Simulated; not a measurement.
# SeSb, r2SCAN: a self-consistent calculation at fixed positions

Program: an electronic-structure code (development build), plane waves with its own PAW datasets. The cell is a known structure type with other elements put in, at an estimated volume. It was generated, and needn't be a real material.

## Input

Lengths are in Å, energies in eV and positions fractional. Keys for the starting density, mixing and convergence are left out.

```yaml
crystal:
  lattice:
    - [0.0, 2.809266, 2.809266]
    - [2.809266, 0.0, 2.809266]
    - [2.809266, 2.809266, 0.0]
  atoms:
    - { symbol: Se, position: [0.0, 0.0, 0.0] }
    - { symbol: Sb, position: [0.5, 0.5, 0.5] }
kpoints:
  mp_grid: { grid: [6, 6, 6], shift: [0.0, 0.0, 0.0] }
magnetization:
  spin_polarized: false
scf:
  occupations: { method: fermi_dirac }
  lower_state_search: "off"
hamiltonian:
  pseudopotentials: { kind: paw }
  xc: r2scan
basis:
  ecutwfc: 500
```

## Result

- Free energy: -11976.7643 eV per cell, -5988.3822 eV per atom (its zero depends on the PAW datasets)
- Energy extrapolated to zero smearing: -11976.7420 eV per cell
- Valence electrons: 31
- k-points at the start of the run: 16
- Spin: not polarised

Electrons near each atom are the smooth valence density's integral over a sphere (radii in Å: Se 1.40, Sb 1.40). The spheres may overlap, only waves up to 11 Å⁻¹ are summed, and the values aren't ionic charges.

| Atom | Electrons |
|---|---|
| Se 1 | 15.09 |
| Sb 2 | 13.12 |

Long-wave Fourier components of the smooth valence density, as its integral over the cell times exp(-iG·r), in electrons:

| h k l | d, Å | Re | Im |
|---|---|---|---|
| 0 0 1 | 3.244 | 1.98 | 0.00 |
| 0 1 0 | 3.244 | 1.98 | 0.00 |
| 1 0 0 | 3.244 | 1.98 | 0.00 |
| 1 1 1 | 3.244 | 1.98 | 0.00 |
| 0 1 1 | 2.809 | 18.8 | 0.00 |
| 1 0 1 | 2.809 | 18.8 | 0.00 |
| 1 1 0 | 2.809 | 18.8 | 0.00 |
| 0 1 -1 | 1.986 | 13.5 | 0.00 |
| 1 0 -1 | 1.986 | 13.5 | 0.00 |
| 1 1 2 | 1.986 | 13.5 | 0.00 |
| 1 -1 0 | 1.986 | 13.5 | 0.00 |
| 1 2 1 | 1.986 | 13.5 | 0.00 |
| 2 1 1 | 1.986 | 13.5 | 0.00 |
| 0 1 2 | 1.694 | 1.77 | 0.00 |

This state isn't known to be the ground state.
